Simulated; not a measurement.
# Os2Ca2N2, PBE: a self-consistent calculation at fixed positions

Program: an electronic-structure code (development build), plane waves with its own PAW datasets. The cell is a known structure type with other elements put in, at an estimated volume. It was generated, and needn't be a real material.

## Input

Lengths are in Å, energies in eV and positions fractional. Keys for the starting density, mixing and convergence are left out.

```yaml
crystal:
  lattice:
    - [3.51538679, 0.0, 0.0]
    - [0.0, 3.51538679, 0.0]
    - [0.0, 0.0, 7.44237808]
  atoms:
    - { symbol: Os, position: [0.0, 0.5, 0.0839], spin: 2, spin_axis: [-0.8876, -0.46006, -0.0225] }
    - { symbol: Os, position: [0.5, 0.0, 0.9161], spin: 2, spin_axis: [0.81077, 0.23386, -0.53662] }
    - { symbol: Ca, position: [0.0, 0.5, 0.6503] }
    - { symbol: Ca, position: [0.5, 0.0, 0.3497] }
    - { symbol: "N", position: [0.0, 0.5, 0.33] }
    - { symbol: "N", position: [0.5, 0.0, 0.67] }
kpoints:
  mp_grid: { grid: [5, 5, 3], shift: [0.5, 0.5, 0.0] }
magnetization:
  noncollinear: true
  spin_orbit: false
scf:
  occupations: { method: fermi_dirac }
hamiltonian:
  pseudopotentials: { kind: paw }
  xc: pbe
basis:
  ecutwfc: 420
```

## Result

- Free energy: -27172.4406 eV per cell, -4528.7401 eV per atom (its zero depends on the PAW datasets)
- Energy extrapolated to zero smearing: -27172.3644 eV per cell
- Valence electrons: 62
- k-points at the start of the run: 12
- Spin: spinor wavefunctions, with every site's spin moment under 0.01 μB

Electrons near each atom are the smooth valence density's integral over a sphere (radii in Å: Os 1.40, Ca 1.40, N 1.02). The spheres may overlap, only waves up to 11 Å⁻¹ are summed, and the values aren't ionic charges.

| Atom | Electrons |
|---|---|
| Os 1 | 14.98 |
| Os 2 | 14.98 |
| Ca 3 | 8.70 |
| Ca 4 | 8.70 |
| N 5 | 4.99 |
| N 6 | 4.99 |

Long-wave Fourier components of the smooth valence density, as its integral over the cell times exp(-iG·r), in electrons:

| h k l | d, Å | Re | Im |
|---|---|---|---|
| 0 0 1 | 7.442 | 10.1 | 0.00 |
| 0 0 2 | 3.721 | 2.47 | 0.00 |
| 0 1 1 | 3.179 | 0.00 | 6.20 |
| 0 1 -1 | 3.179 | 0.00 | -6.20 |
| 1 0 1 | 3.179 | 0.00 | -6.20 |
| 1 0 -1 | 3.179 | 0.00 | 6.20 |
| 0 1 2 | 2.555 | 0.00 | 17.2 |
| 0 1 -2 | 2.555 | 0.00 | -17.2 |
| 1 0 2 | 2.555 | 0.00 | -17.2 |
| 1 0 -2 | 2.555 | 0.00 | 17.2 |
| 1 1 0 | 2.486 | -29.4 | 0.00 |
| 1 -1 0 | 2.486 | -29.4 | 0.00 |
| 0 0 3 | 2.481 | 14.6 | 0.00 |
| 1 1 1 | 2.358 | -3.48 | 0.00 |

This state isn't known to be the ground state.
